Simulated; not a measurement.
# Si2Gd2, PBE: a self-consistent calculation at fixed positions

Program: an electronic-structure code (development build), plane waves with its own PAW datasets. The cell is a known structure type with other elements put in, then strained and with its atoms displaced. It was generated, and needn't be a real material.

## Input

Lengths are in Å, energies in eV and positions fractional. Keys for the starting density, mixing and convergence are left out.

```yaml
crystal:
  lattice:
    - [-4.109058, -0.10418, 0.017005]
    - [-0.122298, -4.840009, 0.04973]
    - [0.037675, 2.361526, 5.615869]
  atoms:
    - { symbol: Si, position: [0.71135, 0.07285, 0.140389] }
    - { symbol: Si, position: [0.21633, 0.962386, 0.883289] }
    - { symbol: Gd, position: [0.727095, 0.37382, 0.730841], spin: 7, spin_axis: [0.00618, 0.38762, 0.9218] }
    - { symbol: Gd, position: [0.266855, 0.603151, 0.297366], spin: -7, spin_axis: [0.00618, 0.38762, 0.9218] }
kpoints:
  mp_grid: { grid: [5, 4, 3], shift: [0.5, 0.0, 0.0] }
magnetization:
  noncollinear: true
  spin_orbit: false
scf:
  occupations: { method: fermi_dirac }
hamiltonian:
  pseudopotentials: { kind: paw }
  xc: pbe
basis:
  ecutwfc: 420
```

## Result

- Free energy: -19938.0918 eV per cell, -4984.5230 eV per atom (its zero depends on the PAW datasets)
- Energy extrapolated to zero smearing: -19937.9944 eV per cell
- Valence electrons: 44
- k-points at the start of the run: 31
- Spin: spinor wavefunctions
- Total spin moment of the cell: about (0.0, -5.7, -13.5) μB

Electrons near each atom are the smooth valence density's integral over a sphere (radii in Å: Si 1.40, Gd 1.40). The spheres may overlap, only waves up to 11 Å⁻¹ are summed, and the values aren't ionic charges. The spin moments are the program's own, under a smooth weight round each atom that overlaps its neighbours', so an atom can show some of a neighbour's spin and they needn't add up to the total.

| Atom | Electrons | Spin moment (x, y, z), μB |
|---|---|---|
| Si 1 | 3.20 | 0.00, 0.01, 0.03 |
| Si 2 | 3.18 | 0.00, 0.01, 0.03 |
| Gd 3 | 15.61 | 0.00, -2.59, -6.16 |
| Gd 4 | 15.63 | 0.00, -2.59, -6.17 |

Long-wave Fourier components of the smooth valence density, as its integral over the cell times exp(-iG·r), in electrons:

| h k l | d, Å | Re | Im |
|---|---|---|---|
| 0 0 1 | 5.640 | -2.26 | 0.25 |
| 0 1 0 | 4.477 | -16.1 | -1.98 |
| 0 1 -1 | 4.411 | -8.96 | -2.28 |
| 1 0 0 | 4.105 | -3.31 | -0.08 |
| 1 0 1 | 3.331 | -19.2 | 1.83 |
| 1 0 -1 | 3.307 | 20.2 | 1.74 |
| 1 1 0 | 3.103 | 16.7 | 1.56 |
| 1 1 -1 | 3.072 | -17.8 | -3.24 |
| 0 1 1 | 2.998 | 17.3 | -0.42 |
| 1 -1 0 | 2.953 | -12.1 | 0.34 |
| 1 -1 1 | 2.942 | 19.5 | -2.42 |
| 0 1 -2 | 2.939 | 19.4 | 4.83 |
| 0 0 2 | 2.820 | -17.9 | 3.19 |
| 1 1 1 | 2.465 | 9.32 | 0.06 |

This state isn't known to be the ground state.
